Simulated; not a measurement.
# Ni4I8, PBE: a self-consistent calculation at fixed positions

Program: an electronic-structure code (development build), plane waves with its own PAW datasets. The cell is a crystal's, with a point defect. It was generated, and needn't be a real material.

## Input

Lengths are in Å, energies in eV and positions fractional. Keys for the starting density, mixing and convergence are left out.

```yaml
crystal:
  lattice:
    - [7.748803, -0.000543, 0.000653]
    - [-3.874872, 6.732525, -0.00384]
    - [1.937671, 1.118499, 6.526843]
  atoms:
    - { symbol: Ni, position: [0.021298, 0.000572, 0.985291] }
    - { symbol: Ni, position: [0.988842, 0.482495, 0.002836] }
    - { symbol: Ni, position: [0.50483, 0.990394, 0.999225] }
    - { symbol: I, position: [0.492534, 0.488272, 0.014499] }
    - { symbol: I, position: [0.25471, 0.362525, 0.75066] }
    - { symbol: I, position: [0.231885, 0.85681, 0.753479] }
    - { symbol: I, position: [0.753239, 0.369398, 0.752661] }
    - { symbol: I, position: [0.737414, 0.880079, 0.749028] }
    - { symbol: I, position: [0.261684, 0.132444, 0.255858] }
    - { symbol: I, position: [0.239489, 0.632671, 0.255275] }
    - { symbol: Ni, position: [0.761566, 0.137185, 0.243764] }
    - { symbol: I, position: [0.727742, 0.618425, 0.260002] }
kpoints:
  mp_grid: { grid: [3, 3, 3], shift: [0.5, 0.5, 0.0] }
magnetization:
  spin_polarized: false
scf:
  occupations: { method: fermi_dirac }
  lower_state_search: "off"
hamiltonian:
  pseudopotentials: { kind: paw }
  xc: pbe
basis:
  ecutwfc: 420
```

## Result

- Free energy: -83454.3288 eV per cell, -6954.5274 eV per atom (its zero depends on the PAW datasets)
- Energy extrapolated to zero smearing: -83453.9925 eV per cell
- Valence electrons: 208
- k-points at the start of the run: 14
- Spin: not polarised

Electrons near each atom are the smooth valence density's integral over a sphere (radii in Å: Ni 1.38, I 1.40). The spheres may overlap, only waves up to 11 Å⁻¹ are summed, and the values aren't ionic charges.

| Atom | Electrons |
|---|---|
| Ni 1 | 17.28 |
| Ni 2 | 17.28 |
| Ni 3 | 17.31 |
| I 4 | 15.23 |
| I 5 | 15.09 |
| I 6 | 15.11 |
| I 7 | 15.09 |
| I 8 | 15.08 |
| I 9 | 15.09 |
| I 10 | 15.09 |
| Ni 11 | 16.98 |
| I 12 | 15.08 |

Long-wave Fourier components of the smooth valence density, as its integral over the cell times exp(-iG·r), in electrons:

| h k l | d, Å | Re | Im |
|---|---|---|---|
| 0 1 0 | 6.636 | 2.39 | -4.93 |
| 1 -1 0 | 6.619 | -4.69 | 0.94 |
| 0 0 1 | 6.527 | 64.4 | -1.73 |
| 1 0 0 | 6.353 | 1.35 | 0.57 |
| 1 0 1 | 5.537 | 4.52 | 3.06 |
| 0 1 1 | 5.103 | 0.88 | 0.12 |
| 1 -1 1 | 5.100 | -3.26 | 2.24 |
| 0 1 -1 | 4.305 | 6.80 | -5.42 |
| 1 -1 -1 | 4.297 | -5.73 | -1.77 |
| 1 0 -1 | 3.957 | 0.20 | -3.60 |
| 1 -2 0 | 3.884 | 0.14 | 3.89 |
| 1 1 0 | 3.723 | 2.11 | -2.07 |
| 1 1 1 | 3.721 | -2.70 | -5.70 |
| 2 -1 1 | 3.714 | 9.16 | -1.57 |

This state isn't known to be the ground state.
